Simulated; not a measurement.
# NYb, r2SCAN: a self-consistent calculation at fixed positions

Program: an electronic-structure code (development build), plane waves with its own PAW datasets. The cell is a known structure type with other elements put in, then strained and with its atoms displaced. It was generated, and needn't be a real material.

## Input

Lengths are in Å, energies in eV and positions fractional. Keys for the starting density, mixing and convergence are left out.

```yaml
crystal:
  lattice:
    - [-0.038617, 2.392295, 2.341582]
    - [2.340971, -0.041408, 2.344373]
    - [2.345832, 2.399947, -0.046269]
  atoms:
    - { symbol: "N", position: [0.023126, 0.978923, 0.982658] }
    - { symbol: Yb, position: [0.460055, 0.530679, 0.50039] }
kpoints:
  mp_grid: { grid: [6, 6, 6], shift: [0.5, 0.5, 0.5] }
magnetization:
  spin_polarized: true
scf:
  occupations: { method: cold, width: 0.0163 }
hamiltonian:
  pseudopotentials: { kind: paw }
  xc: r2scan
basis:
  ecutwfc: 500
```

## Result

- Free energy: -14193.6902 eV per cell, -7096.8451 eV per atom (its zero depends on the PAW datasets)
- Energy extrapolated to zero smearing: -14193.6901 eV per cell
- Valence electrons: 29
- k-points at the start of the run: 108
- Spin: collinear
- Total spin moment of the cell: about 1.0 μB

Electrons near each atom are the smooth valence density's integral over a sphere (radii in Å: N 1.02, Yb 1.40). The spheres may overlap, only waves up to 11 Å⁻¹ are summed, and the values aren't ionic charges. The spin moments are the program's own, from other spheres that don't overlap.

| Atom | Electrons | Spin moment, μB |
|---|---|---|
| N 1 | 4.93 | 0.09 |
| Yb 2 | 22.22 | 0.87 |

Long-wave Fourier components of the smooth valence density, as its integral over the cell times exp(-iG·r), in electrons:

| h k l | d, Å | Re | Im |
|---|---|---|---|
| 0 0 1 | 2.773 | -12.3 | 0.40 |
| 0 1 0 | 2.764 | -12.0 | 3.41 |
| 1 0 0 | 2.761 | -11.8 | -4.34 |
| 1 1 1 | 2.701 | -12.0 | -0.54 |
| 1 0 1 | 2.416 | 16.5 | 3.33 |
| 1 1 0 | 2.365 | 16.5 | 0.76 |
| 0 1 1 | 2.362 | 16.2 | -1.98 |
| 0 1 -1 | 1.708 | 10.9 | -1.79 |
| 1 -1 0 | 1.701 | 10.0 | 3.71 |
| 1 0 -1 | 1.687 | 10.5 | 2.01 |
| 1 1 2 | 1.677 | 10.7 | 0.79 |
| 2 1 1 | 1.673 | 10.3 | 2.76 |
| 1 2 1 | 1.656 | 10.4 | -0.95 |
| 1 -1 1 | 1.463 | -5.93 | -3.37 |

This state isn't known to be the ground state.
